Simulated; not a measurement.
# As2Li2O6, RPBE: a self-consistent calculation at fixed positions

Program: an electronic-structure code (development build), plane waves with its own PAW datasets. The cell is strained, with displaced atoms. It was generated, and needn't be a real material.

## Input

Lengths are in Å, energies in eV and positions fractional. Keys for the starting density, mixing and convergence are left out.

```yaml
crystal:
  lattice:
    - [2.357202, 4.068012, -0.01746]
    - [-2.334095, 4.054671, -0.009704]
    - [-0.015343, -2.723012, 4.629974]
  atoms:
    - { symbol: As, position: [0.323872, 0.341542, 0.004771] }
    - { symbol: As, position: [0.674592, 0.650665, 0.983327] }
    - { symbol: Li, position: [0.122029, 0.13149, 0.407895] }
    - { symbol: Li, position: [0.878387, 0.852733, 0.573127] }
    - { symbol: O, position: [0.277836, 0.561666, 0.788853] }
    - { symbol: O, position: [0.920677, 0.296777, 0.766711] }
    - { symbol: O, position: [0.530858, 0.947908, 0.766009] }
    - { symbol: O, position: [0.721172, 0.420432, 0.217216] }
    - { symbol: O, position: [0.080519, 0.69319, 0.210737] }
    - { symbol: O, position: [0.444644, 0.070366, 0.210117] }
kpoints:
  mp_grid: { grid: [5, 5, 4], shift: [0.5, 0.5, 0.5] }
magnetization:
  spin_polarized: false
scf:
  occupations: { method: fermi_dirac }
  lower_state_search: "off"
hamiltonian:
  pseudopotentials: { kind: paw }
  xc: rpbe
basis:
  ecutwfc: 420
```

## Result

- Free energy: -13548.9438 eV per cell, -1354.8944 eV per atom (its zero depends on the PAW datasets)
- Energy extrapolated to zero smearing: -13548.9438 eV per cell
- Valence electrons: 72
- k-points at the start of the run: 50
- Spin: not polarised

Electrons near each atom are the smooth valence density's integral over a sphere (radii in Å: As 1.40, Li 1.40, O 0.95). The spheres may overlap, only waves up to 11 Å⁻¹ are summed, and the values aren't ionic charges.

| Atom | Electrons |
|---|---|
| As 1 | 17.32 |
| As 2 | 16.42 |
| Li 3 | 3.75 |
| Li 4 | 3.52 |
| O 5 | 5.91 |
| O 6 | 5.93 |
| O 7 | 5.85 |
| O 8 | 5.85 |
| O 9 | 5.97 |
| O 10 | 5.88 |

Long-wave Fourier components of the smooth valence density, as the integral over the cell of the density times exp(-iG·r), in electrons:

| h k l | d, Å | Re | Im |
|---|---|---|---|
| 0 0 1 | 4.621 | 26.2 | 0.90 |
| 1 1 -1 | 3.904 | -12.8 | 1.40 |
| 1 0 0 | 3.901 | -9.77 | -0.84 |
| 0 1 0 | 3.889 | -12.9 | -1.36 |
| 1 0 -1 | 3.521 | -12.2 | -0.33 |
| 0 1 -1 | 3.499 | -13.8 | -0.01 |
| 1 1 0 | 3.494 | -12.8 | -0.14 |
| 1 1 -2 | 2.645 | -12.1 | 0.08 |
| 0 1 1 | 2.633 | -14.0 | -0.53 |
| 1 0 1 | 2.631 | -11.1 | -1.43 |
| 2 1 -1 | 2.351 | 10.9 | -0.19 |
| 1 -1 0 | 2.346 | 6.34 | -0.99 |
| 1 2 -1 | 2.339 | 10.0 | 0.25 |
| 0 0 2 | 2.310 | -2.20 | -0.32 |

This state isn't known to be the ground state.
